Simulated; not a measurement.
# Pd3ErBGe2BaAl2, r2SCAN: a self-consistent calculation at fixed positions

Program: an electronic-structure code (development build), plane waves with its own PAW datasets. The cell is a stack of two films. It was generated, and needn't be a real material.

## Input

Lengths are in Å, energies in eV and positions fractional. Keys for the starting density, mixing and convergence are left out.

```yaml
crystal:
  lattice:
    - [4.175359, 0.017195, -0.020986]
    - [-0.017195, -4.222672, -0.020775]
    - [-0.057389, 0.056813, 11.609298]
  atoms:
    - { symbol: Pd, position: [0.344092, 0.293787, 0.084889] }
    - { symbol: Pd, position: [0.371794, 0.799564, 0.270966] }
    - { symbol: Pd, position: [0.831717, 0.297762, 0.268329] }
    - { symbol: Er, position: [0.886166, 0.767865, 0.085577] }
    - { symbol: B, position: [0.361799, 0.329365, 0.268084] }
    - { symbol: Ge, position: [0.981507, 0.545588, 0.791746] }
    - { symbol: Ge, position: [0.959885, 0.575611, 0.45126] }
    - { symbol: Ba, position: [0.492032, 0.034342, 0.636459] }
    - { symbol: Al, position: [0.972228, 0.062751, 0.910671] }
    - { symbol: Al, position: [0.479133, 0.558316, 0.912742] }
kpoints:
  mp_grid: { grid: [4, 4, 2], shift: [0.0, 0.5, 0.5] }
magnetization:
  spin_polarized: false
scf:
  occupations: { method: fermi_dirac }
  lower_state_search: standard
hamiltonian:
  pseudopotentials: { kind: paw }
  xc: r2scan
basis:
  ecutwfc: 500
```

## Result

- Free energy: -48863.1198 eV per cell, -4886.3120 eV per atom (its zero depends on the PAW datasets)
- Energy extrapolated to zero smearing: -48862.8855 eV per cell
- Valence electrons: 123
- k-points at the start of the run: 16
- Spin: not polarised

Electrons near each atom are the smooth valence density's integral over a sphere (radii in Å: Pd 1.40, Er 1.40, B 1.15, Ge 1.40, Ba 1.40, Al 1.40). The spheres may overlap, only waves up to 11 Å⁻¹ are summed, and the values aren't ionic charges.

| Atom | Electrons |
|---|---|
| Pd 1 | 17.58 |
| Pd 2 | 17.47 |
| Pd 3 | 17.60 |
| Er 4 | 20.22 |
| B 5 | 3.15 |
| Ge 6 | 13.20 |
| Ge 7 | 12.68 |
| Ba 8 | 7.32 |
| Al 9 | 2.34 |
| Al 10 | 2.36 |

Long-wave Fourier components of the smooth valence density, as its integral over the cell times exp(-iG·r), in electrons:

| h k l | d, Å | Re | Im |
|---|---|---|---|
| 0 0 1 | 11.608 | 17.8 | -38.4 |
| 0 0 2 | 5.804 | -16.1 | -12.6 |
| 0 1 0 | 4.222 | -18.5 | 8.98 |
| 1 0 0 | 4.175 | 17.8 | 4.09 |
| 0 1 -1 | 3.981 | 2.34 | 1.44 |
| 0 1 1 | 3.955 | 1.10 | -2.41 |
| 1 0 -1 | 3.941 | 0.65 | -7.52 |
| 1 0 1 | 3.916 | 1.02 | 2.64 |
| 0 0 3 | 3.869 | -0.87 | -14.9 |
| 0 1 -2 | 3.431 | 2.54 | 17.2 |
| 1 0 -2 | 3.406 | 7.89 | -9.57 |
| 0 1 2 | 3.399 | -1.66 | -8.32 |
| 1 0 2 | 3.373 | 2.99 | 9.73 |
| 1 -1 0 | 2.981 | -17.2 | -16.7 |

This state isn't known to be the ground state.
